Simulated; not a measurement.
# Na4O8Tl4, PBE: a self-consistent calculation at fixed positions

Program: an electronic-structure code (development build), plane waves with its own PAW datasets. The cell is a known structure type with other elements put in, at an estimated volume. It was generated, and needn't be a real material.

## Input

Lengths are in Å, energies in eV and positions fractional. Keys for the starting density, mixing and convergence are left out.

```yaml
crystal:
  lattice:
    - [5.90691, 0.0, 0.0]
    - [0.0, 7.741942, 0.0]
    - [0.0, 0.0, 5.692035]
  atoms:
    - { symbol: Na, position: [0.5659, 0.8769, 0.0111] }
    - { symbol: Na, position: [0.4341, 0.1231, 0.5111] }
    - { symbol: Na, position: [0.9341, 0.3769, 0.5111] }
    - { symbol: Na, position: [0.0659, 0.6231, 0.0111] }
    - { symbol: O, position: [0.3847, 0.1649, 0.08] }
    - { symbol: O, position: [0.6153, 0.8351, 0.58] }
    - { symbol: O, position: [0.1153, 0.6649, 0.58] }
    - { symbol: O, position: [0.8847, 0.3351, 0.08] }
    - { symbol: O, position: [0.9636, 0.9136, 0.1584] }
    - { symbol: O, position: [0.0364, 0.0864, 0.6584] }
    - { symbol: O, position: [0.5364, 0.4136, 0.6584] }
    - { symbol: O, position: [0.4636, 0.5864, 0.1584] }
    - { symbol: Tl, position: [0.0633, 0.126, 0.0] }
    - { symbol: Tl, position: [0.9367, 0.874, 0.5] }
    - { symbol: Tl, position: [0.4367, 0.626, 0.5] }
    - { symbol: Tl, position: [0.5633, 0.374, 0.0] }
kpoints:
  mp_grid: { grid: [3, 3, 3], shift: [0.5, 0.0, 0.5] }
magnetization:
  spin_polarized: false
scf:
  occupations: { method: gaussian, width: 0.2022 }
  lower_state_search: "off"
hamiltonian:
  pseudopotentials: { kind: paw }
  xc: pbe
basis:
  ecutwfc: 420
```

## Result

- Free energy: -56251.8894 eV per cell, -3515.7431 eV per atom (its zero depends on the PAW datasets)
- Energy extrapolated to zero smearing: -56251.8894 eV per cell
- Valence electrons: 136
- k-points at the start of the run: 8
- Spin: not polarised

Electrons near each atom are the smooth valence density's integral over a sphere (radii in Å: Na 1.40, O 0.95, Tl 1.40). The spheres may overlap, only waves up to 11 Å⁻¹ are summed, and the values aren't ionic charges.

| Atom | Electrons |
|---|---|
| Na 1 | 8.26 |
| Na 2 | 8.26 |
| Na 3 | 8.26 |
| Na 4 | 8.26 |
| O 5 | 5.74 |
| O 6 | 5.74 |
| O 7 | 5.74 |
| O 8 | 5.74 |
| O 9 | 5.75 |
| O 10 | 5.75 |
| O 11 | 5.75 |
| O 12 | 5.75 |
| Tl 13 | 12.06 |
| Tl 14 | 12.06 |
| Tl 15 | 12.06 |
| Tl 16 | 12.06 |

Long-wave Fourier components of the smooth valence density, as the integral over the cell of the density times exp(-iG·r), in electrons:

| h k l | d, Å | Re | Im |
|---|---|---|---|
| 1 1 0 | 4.696 | 14.8 | 0.00 |
| 1 -1 0 | 4.696 | 14.8 | 0.00 |
| 0 1 1 | 4.586 | 1.89 | -16.1 |
| 0 1 -1 | 4.586 | -1.89 | -16.1 |
| 0 2 0 | 3.871 | -0.06 | 0.00 |
| 1 1 1 | 3.622 | 0.60 | -4.47 |
| 1 1 -1 | 3.622 | -0.60 | -4.47 |
| 1 -1 1 | 3.622 | 0.60 | -4.47 |
| 1 -1 -1 | 3.622 | -0.60 | -4.47 |
| 1 2 0 | 3.238 | -37.6 | 0.00 |
| 1 -2 0 | 3.238 | 37.6 | 0.00 |
| 2 0 0 | 2.954 | 55.4 | 0.00 |
| 0 0 2 | 2.846 | 54.1 | -34.7 |
| 1 2 1 | 2.814 | 16.5 | -29.1 |

This state isn't known to be the ground state.
